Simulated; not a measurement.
# Li4Be2Si2Br8, r2SCAN: a self-consistent calculation at fixed positions

Program: an electronic-structure code (development build), plane waves with its own PAW datasets. The cell is a known structure type with other elements put in, at an estimated volume, with no exact symmetry. It was generated, and needn't be a real material.

## Input

Lengths are in Å, energies in eV and positions fractional. Keys for the starting density, mixing and convergence are left out.

```yaml
crystal:
  lattice:
    - [6.14085829, -0.01310366, 0.29146964]
    - [-0.01385973, 6.52224779, -0.13651511]
    - [0.33543672, -0.16895603, 8.06048416]
  atoms:
    - { symbol: Li, position: [0.00339, 0.160374, 0.550967] }
    - { symbol: Li, position: [0.505488, 0.817522, 0.049782] }
    - { symbol: Li, position: [0.493214, 0.315528, 0.740374] }
    - { symbol: Li, position: [0.010678, 0.677121, 0.236732] }
    - { symbol: Be, position: [0.518809, 0.322017, 0.245862] }
    - { symbol: Be, position: [0.016493, 0.668257, 0.745885] }
    - { symbol: Si, position: [0.009506, 0.156942, 0.993546] }
    - { symbol: Si, position: [0.494568, 0.839533, 0.49785] }
    - { symbol: Br, position: [0.3459, 0.167322, 0.049596] }
    - { symbol: Br, position: [0.861272, 0.846725, 0.545411] }
    - { symbol: Br, position: [0.426993, 0.141342, 0.457357] }
    - { symbol: Br, position: [0.929406, 0.835694, 0.950404] }
    - { symbol: Br, position: [0.4093, 0.652761, 0.237879] }
    - { symbol: Br, position: [0.917648, 0.354863, 0.728217] }
    - { symbol: Br, position: [0.864185, 0.362154, 0.210406] }
    - { symbol: Br, position: [0.336568, 0.644788, 0.700912] }
kpoints:
  mp_grid: { grid: [3, 3, 3], shift: [0.0, 0.0, 0.5] }
magnetization:
  spin_polarized: false
scf:
  occupations: { method: cold, width: 0.179 }
  lower_state_search: "off"
hamiltonian:
  pseudopotentials: { kind: paw }
  xc: r2scan
basis:
  ecutwfc: 500
```

## Result

- Free energy: -24624.3488 eV per cell, -1539.0218 eV per atom (its zero depends on the PAW datasets)
- Energy extrapolated to zero smearing: -24624.3537 eV per cell
- Valence electrons: 80
- k-points at the start of the run: 14
- Spin: not polarised

Electrons near each atom are the smooth valence density's integral over a sphere (radii in Å: Li 1.40, Be 1.31, Si 1.40, Br 1.40). The spheres may overlap, only waves up to 11 Å⁻¹ are summed, and the values aren't ionic charges.

| Atom | Electrons |
|---|---|
| Li 1 | 3.61 |
| Li 2 | 3.31 |
| Li 3 | 2.67 |
| Li 4 | 2.87 |
| Be 5 | 2.27 |
| Be 6 | 2.77 |
| Si 7 | 3.98 |
| Si 8 | 4.04 |
| Br 9 | 6.40 |
| Br 10 | 6.32 |
| Br 11 | 6.49 |
| Br 12 | 6.48 |
| Br 13 | 6.37 |
| Br 14 | 6.38 |
| Br 15 | 6.38 |
| Br 16 | 6.44 |

Long-wave Fourier components of the smooth valence density, as its integral over the cell times exp(-iG·r), in electrons:

| h k l | d, Å | Re | Im |
|---|---|---|---|
| 0 0 1 | 8.030 | -0.81 | 0.11 |
| 0 1 0 | 6.518 | 0.81 | 0.65 |
| 1 0 0 | 6.123 | 1.53 | -1.71 |
| 0 1 -1 | 5.167 | -0.06 | -2.08 |
| 1 0 1 | 5.092 | 4.01 | 5.14 |
| 0 1 1 | 4.961 | -1.64 | -1.47 |
| 1 0 -1 | 4.673 | 4.70 | -8.03 |
| 1 -1 0 | 4.466 | -0.93 | 0.98 |
| 1 1 0 | 4.460 | -0.34 | -0.90 |
| 1 -1 1 | 4.068 | -0.33 | -0.06 |
| 0 0 2 | 4.015 | -0.23 | -9.47 |
| 1 1 1 | 3.960 | -3.41 | 0.49 |
| 1 1 -1 | 3.840 | 3.97 | -4.16 |
| 1 -1 -1 | 3.757 | 4.26 | -4.49 |

This state isn't known to be the ground state.
